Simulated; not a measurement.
# Ni4Nb4P8, r2SCAN: a self-consistent calculation at fixed positions

Program: an electronic-structure code (development build), plane waves with its own PAW datasets. The cell is disordered. It was generated, and needn't be a real material.

## Input

Lengths are in Å, energies in eV and positions fractional. Keys for the starting density, mixing and convergence are left out.

```yaml
crystal:
  lattice:
    - [6.442174, 0.884082, 0.613921]
    - [0.296837, 6.085616, -0.010505]
    - [0.59674, 0.665266, 5.906644]
  atoms:
    - { symbol: Ni, position: [0.412147, 0.143198, 0.53628] }
    - { symbol: Ni, position: [0.811927, 0.407344, 0.248273] }
    - { symbol: Ni, position: [0.221778, 0.408532, 0.983697] }
    - { symbol: Ni, position: [0.941301, 0.728294, 0.309892] }
    - { symbol: Nb, position: [0.626405, 0.744457, 0.655872] }
    - { symbol: Nb, position: [0.63927, 0.177025, 0.843779] }
    - { symbol: Nb, position: [0.30927, 0.642268, 0.440699] }
    - { symbol: Nb, position: [0.251363, 0.836303, 0.988539] }
    - { symbol: P, position: [0.541589, 0.525087, 0.059385] }
    - { symbol: P, position: [0.091227, 0.337975, 0.466717] }
    - { symbol: P, position: [0.03629, 0.155915, 0.803651] }
    - { symbol: P, position: [0.950943, 0.513729, 0.781476] }
    - { symbol: P, position: [0.797206, 0.789598, 0.988452] }
    - { symbol: P, position: [0.025375, 0.075703, 0.29088] }
    - { symbol: P, position: [0.514608, 0.940758, 0.219579] }
    - { symbol: P, position: [0.970498, 0.889627, 0.628555] }
kpoints:
  mp_grid: { grid: [3, 3, 3], shift: [0.0, 0.0, 0.0] }
magnetization:
  spin_polarized: false
scf:
  occupations: { method: fermi_dirac }
  lower_state_search: "off"
hamiltonian:
  pseudopotentials: { kind: paw }
  xc: r2scan
basis:
  ecutwfc: 500
```

## Result

- Free energy: -47706.3487 eV per cell, -2981.6468 eV per atom (its zero depends on the PAW datasets)
- Energy extrapolated to zero smearing: -47706.1833 eV per cell
- Valence electrons: 164
- k-points at the start of the run: 14
- Spin: not polarised

Electrons near each atom are the smooth valence density's integral over a sphere (radii in Å: Ni 1.38, Nb 1.40, P 1.39). The spheres may overlap, only waves up to 11 Å⁻¹ are summed, and the values aren't ionic charges.

| Atom | Electrons |
|---|---|
| Ni 1 | 17.76 |
| Ni 2 | 17.84 |
| Ni 3 | 17.65 |
| Ni 4 | 18.27 |
| Nb 5 | 11.61 |
| Nb 6 | 11.40 |
| Nb 7 | 11.48 |
| Nb 8 | 11.57 |
| P 9 | 5.11 |
| P 10 | 5.40 |
| P 11 | 5.46 |
| P 12 | 5.49 |
| P 13 | 5.50 |
| P 14 | 5.18 |
| P 15 | 4.95 |
| P 16 | 5.56 |

Long-wave Fourier components of the smooth valence density, as its integral over the cell times exp(-iG·r), in electrons:

| h k l | d, Å | Re | Im |
|---|---|---|---|
| 1 0 0 | 6.304 | 3.82 | -5.30 |
| 0 1 0 | 5.971 | -13.1 | 4.35 |
| 0 0 1 | 5.827 | -2.15 | -11.2 |
| 1 0 1 | 4.753 | 15.2 | -28.1 |
| 1 1 0 | 4.741 | -18.9 | 9.89 |
| 0 1 1 | 4.347 | -0.92 | 11.3 |
| 1 1 1 | 4.116 | 4.90 | -4.52 |
| 1 -1 0 | 4.018 | -11.3 | -13.5 |
| 0 1 -1 | 4.013 | -21.7 | -23.9 |
| 1 0 -1 | 3.923 | -0.77 | 17.1 |
| 1 -1 1 | 3.418 | -19.7 | 25.6 |
| 1 1 -1 | 3.354 | 16.2 | 6.18 |
| 1 -1 -1 | 3.208 | 14.9 | 8.49 |
| 2 0 0 | 3.152 | -10.3 | 16.0 |

This state isn't known to be the ground state.
